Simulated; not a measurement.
# S4Cu, r2SCAN: a self-consistent calculation at fixed positions

Program: an electronic-structure code (development build), plane waves with its own PAW datasets. The system is an isolated atom, molecule or cluster in a periodic box.

## Input

Lengths are in Å, energies in eV and positions fractional. Keys for the starting density, mixing and convergence are left out.

```yaml
crystal:
  lattice:
    - [9.617212, 0.0, 0.0]
    - [0.0, 9.617212, 0.0]
    - [0.0, 0.0, 9.617212]
  atoms:
    - { symbol: S, position: [0.370427972, 0.370427972, 0.370427972] }
    - { symbol: S, position: [0.629572028, 0.629572028, 0.370427972] }
    - { symbol: S, position: [0.629572028, 0.370427972, 0.629572028] }
    - { symbol: S, position: [0.370427972, 0.629572028, 0.629572028] }
    - { symbol: Cu, position: [0.5, 0.5, 0.5], spin: 1 }
kpoints:
  mp_grid: { grid: [1, 1, 1], shift: [0.0, 0.0, 0.0] }
magnetization:
  spin_polarized: true
scf:
  occupations: { method: cold, width: 0.0282 }
hamiltonian:
  pseudopotentials: { kind: paw }
  xc: r2scan
basis:
  ecutwfc: 500
```

## Result

- Free energy: -10247.7158 eV per cell, -2049.5432 eV per atom (its zero depends on the PAW datasets)
- Energy extrapolated to zero smearing: -10247.7158 eV per cell
- Valence electrons: 43
- k-points at the start of the run: 1 (the crystal's symmetry wasn't imposed)
- Spin: collinear
- Total spin moment of the cell: about 7.0 μB

Electrons near each atom are the smooth valence density's integral over a sphere (radii in Å: S 1.32, Cu 1.40). The spheres may overlap, only waves up to 11 Å⁻¹ are summed, and the values aren't ionic charges. The spin moments are the program's own, from other spheres that don't overlap.

| Atom | Electrons | Spin moment, μB |
|---|---|---|
| S 1 | 4.96 | 0.86 |
| S 2 | 4.96 | 0.86 |
| S 3 | 4.96 | 0.86 |
| S 4 | 4.96 | 0.86 |
| Cu 5 | 19.20 | 0.72 |

Long-wave Fourier components of the smooth valence density, as its integral over the cell times exp(-iG·r), in electrons:

| h k l | d, Å | Re | Im |
|---|---|---|---|
| 0 0 1 | 9.617 | -33.5 | 0.00 |
| 0 1 0 | 9.617 | -33.5 | 0.00 |
| 1 0 0 | 9.617 | -33.5 | 0.00 |
| 0 1 1 | 6.800 | 27.3 | 0.00 |
| 0 1 -1 | 6.800 | 27.3 | 0.00 |
| 1 0 1 | 6.800 | 27.4 | 0.00 |
| 1 0 -1 | 6.800 | 27.4 | 0.00 |
| 1 1 0 | 6.800 | 27.3 | 0.00 |
| 1 -1 0 | 6.800 | 27.3 | 0.00 |
| 1 1 1 | 5.553 | -23.3 | 7.14 |
| 1 1 -1 | 5.553 | -23.3 | -7.14 |
| 1 -1 1 | 5.553 | -23.3 | -7.14 |
| 1 -1 -1 | 5.553 | -23.3 | 7.14 |
| 0 0 2 | 4.809 | 15.9 | 0.00 |

This state isn't known to be the ground state.
